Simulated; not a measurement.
# Ca4As2, r2SCAN with spin-orbit coupling: a self-consistent calculation at fixed positions

Program: an electronic-structure code (development build), plane waves with its own PAW datasets. The cell is strained, with displaced atoms. It was generated, and needn't be a real material.

## Input

Lengths are in Å, energies in eV and positions fractional. Keys for the starting density, mixing and convergence are left out.

```yaml
crystal:
  lattice:
    - [-0.033404, 4.681001, 0.050661]
    - [4.734856, -0.033404, -0.014521]
    - [2.375126, 2.23867, -7.682273]
  atoms:
    - { symbol: Ca, position: [0.477751, 0.955636, 0.980428] }
    - { symbol: Ca, position: [0.952514, 0.427973, 0.027202] }
    - { symbol: Ca, position: [0.279062, 0.314517, 0.348858] }
    - { symbol: Ca, position: [0.624237, 0.673983, 0.677208] }
    - { symbol: As, position: [0.086027, 0.093292, 0.774519] }
    - { symbol: As, position: [0.858434, 0.820769, 0.315592] }
kpoints:
  mp_grid: { grid: [4, 4, 3], shift: [0.5, 0.5, 0.5] }
magnetization:
  noncollinear: true
  spin_orbit: true
scf:
  occupations: { method: fermi_dirac, width: 0.0111 }
hamiltonian:
  pseudopotentials: { kind: paw_fr }
  xc: r2scan
basis:
  ecutwfc: 500
```

## Result

- Free energy: -17013.3988 eV per cell, -2835.5665 eV per atom (its zero depends on the PAW datasets)
- Energy extrapolated to zero smearing: -17013.3988 eV per cell
- Valence electrons: 70
- k-points at the start of the run: 24
- Spin: spinor wavefunctions, with every site's spin moment under 0.01 μB

Electrons near each atom are the smooth valence density's integral over a sphere (radii in Å: Ca 1.40, As 1.40). The spheres may overlap, only waves up to 11 Å⁻¹ are summed, and the values aren't ionic charges.

| Atom | Electrons |
|---|---|
| Ca 1 | 8.53 |
| Ca 2 | 8.48 |
| Ca 3 | 8.33 |
| Ca 4 | 8.38 |
| As 5 | 14.16 |
| As 6 | 14.07 |

Long-wave Fourier components of the smooth valence density, as its integral over the cell times exp(-iG·r), in electrons:

| h k l | d, Å | Re | Im |
|---|---|---|---|
| 0 0 1 | 7.699 | 5.10 | 1.31 |
| 0 1 1 | 4.533 | 8.17 | 0.92 |
| 0 1 0 | 4.518 | 9.95 | 2.95 |
| 1 0 0 | 4.505 | 11.8 | 2.34 |
| 1 0 1 | 4.451 | 6.40 | -4.18 |
| 0 0 2 | 3.849 | -12.3 | 12.6 |
| 1 0 -1 | 3.496 | -4.27 | -0.03 |
| 0 1 2 | 3.490 | -6.29 | 6.24 |
| 0 1 -1 | 3.470 | -2.53 | -11.1 |
| 1 0 2 | 3.421 | -5.80 | 6.70 |
| 1 -1 0 | 3.352 | 21.3 | 2.92 |
| 1 1 1 | 3.305 | 22.7 | 0.15 |
| 1 -1 -1 | 3.096 | -16.0 | -0.45 |
| 1 -1 1 | 3.051 | -22.0 | 2.80 |

This state isn't known to be the ground state.
